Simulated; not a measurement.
# RhHo, PBE: a self-consistent calculation at fixed positions

Program: an electronic-structure code (development build), plane waves with its own PAW datasets. The cell matches entry 2310894 of the Crystallography Open Database, at 1.015 times its volume per atom.

## Input

Lengths are in Å, energies in eV and positions fractional. Keys for the starting density, mixing and convergence are left out.

```yaml
crystal:
  lattice:
    - [3.405316, 0.0, 0.0]
    - [0.0, 3.405316, 0.0]
    - [0.0, 0.0, 3.405316]
  atoms:
    - { symbol: Rh, position: [0.5, 0.5, 0.5] }
    - { symbol: Ho, position: [0.0, 0.0, 0.0] }
kpoints:
  mp_grid: { grid: [5, 5, 5], shift: [0.5, 0.5, 0.5] }
magnetization:
  spin_polarized: false
scf:
  occupations: { method: fermi_dirac }
  lower_state_search: "off"
hamiltonian:
  pseudopotentials: { kind: paw }
  xc: pbe
basis:
  ecutwfc: 420
```

## Result

- Free energy: -17721.1333 eV per cell, -8860.5666 eV per atom (its zero depends on the PAW datasets)
- Energy extrapolated to zero smearing: -17720.8037 eV per cell
- Valence electrons: 38
- k-points at the start of the run: 10
- Spin: not polarised

Electrons near each atom are the smooth valence density's integral over a sphere (radii in Å: Rh 1.40, Ho 1.40). The spheres may overlap, only waves up to 11 Å⁻¹ are summed, and the values aren't ionic charges.

| Atom | Electrons |
|---|---|
| Rh 1 | 16.20 |
| Ho 2 | 19.10 |

Long-wave Fourier components of the smooth valence density, as its integral over the cell times exp(-iG·r), in electrons:

| h k l | d, Å | Re | Im |
|---|---|---|---|
| 0 0 1 | 3.405 | 2.87 | 0.00 |
| 0 1 0 | 3.405 | 2.87 | 0.00 |
| 1 0 0 | 3.405 | 2.87 | 0.00 |
| 0 1 1 | 2.408 | 20.0 | 0.00 |
| 0 1 -1 | 2.408 | 20.0 | 0.00 |
| 1 0 1 | 2.408 | 20.0 | 0.00 |
| 1 0 -1 | 2.408 | 20.0 | 0.00 |
| 1 1 0 | 2.408 | 20.0 | 0.00 |
| 1 -1 0 | 2.408 | 20.0 | 0.00 |
| 1 1 1 | 1.966 | 2.76 | 0.00 |
| 1 1 -1 | 1.966 | 2.76 | 0.00 |
| 1 -1 1 | 1.966 | 2.76 | 0.00 |
| 1 -1 -1 | 1.966 | 2.76 | 0.00 |
| 0 0 2 | 1.703 | 12.5 | 0.00 |

This state isn't known to be the ground state.
